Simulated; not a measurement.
# PbGeS4Li2, r2SCAN: a self-consistent calculation at fixed positions

Program: an electronic-structure code (development build), plane waves with its own PAW datasets. The cell is strained, with displaced atoms. It was generated, and needn't be a real material.

## Input

Lengths are in Å, energies in eV and positions fractional. Keys for the starting density, mixing and convergence are left out.

```yaml
crystal:
  lattice:
    - [-3.19213, 3.201637, 3.820407]
    - [3.275321, -3.343992, 4.009974]
    - [3.083094, 3.234956, -3.940053]
  atoms:
    - { symbol: Pb, position: [0.010844, 0.996497, 0.991932] }
    - { symbol: Ge, position: [0.487923, 0.484665, 0.98952] }
    - { symbol: S, position: [0.464783, 0.45441, 0.599802] }
    - { symbol: S, position: [0.530741, 0.131407, 0.005415] }
    - { symbol: S, position: [0.859011, 0.868902, 0.410863] }
    - { symbol: S, position: [0.147897, 0.54512, 0.011452] }
    - { symbol: Li, position: [0.76197, 0.252289, 0.520231] }
    - { symbol: Li, position: [0.247698, 0.743964, 0.494849] }
kpoints:
  mp_grid: { grid: [4, 4, 4], shift: [0.0, 0.0, 0.0] }
magnetization:
  spin_polarized: false
scf:
  occupations: { method: fermi_dirac }
  lower_state_search: "off"
hamiltonian:
  pseudopotentials: { kind: paw }
  xc: r2scan
basis:
  ecutwfc: 500
```

## Result

- Free energy: -20264.6657 eV per cell, -2533.0832 eV per atom (its zero depends on the PAW datasets)
- Energy extrapolated to zero smearing: -20264.6657 eV per cell
- Valence electrons: 58
- k-points at the start of the run: 36
- Spin: not polarised

Electrons near each atom are the smooth valence density's integral over a sphere (radii in Å: Pb 1.40, Ge 1.40, S 1.32, Li 1.40). The spheres may overlap, only waves up to 11 Å⁻¹ are summed, and the values aren't ionic charges.

| Atom | Electrons |
|---|---|
| Pb 1 | 11.79 |
| Ge 2 | 13.41 |
| S 3 | 5.43 |
| S 4 | 5.37 |
| S 5 | 5.39 |
| S 6 | 5.48 |
| Li 7 | 2.98 |
| Li 8 | 2.93 |

Long-wave Fourier components of the smooth valence density, as its integral over the cell times exp(-iG·r), in electrons:

| h k l | d, Å | Re | Im |
|---|---|---|---|
| 0 1 -1 | 5.059 | -4.25 | -0.54 |
| 0 1 0 | 4.984 | -3.71 | -0.91 |
| 1 0 -1 | 4.884 | -3.83 | -2.12 |
| 1 0 0 | 4.882 | -4.18 | -1.84 |
| 1 -1 0 | 4.598 | 18.8 | -0.93 |
| 0 0 1 | 4.446 | 18.3 | 1.25 |
| 1 1 -1 | 3.913 | 8.98 | -0.15 |
| 1 -1 1 | 3.215 | 12.2 | 0.26 |
| 1 -1 -1 | 3.177 | 11.6 | -2.27 |
| 0 2 -1 | 3.042 | 20.9 | -7.63 |
| 1 1 -2 | 2.953 | 19.3 | 8.05 |
| 1 1 0 | 2.922 | 19.9 | 9.54 |
| 2 0 -1 | 2.921 | 20.0 | -8.58 |
| 1 -2 1 | 2.765 | -1.20 | -4.76 |

This state isn't known to be the ground state.
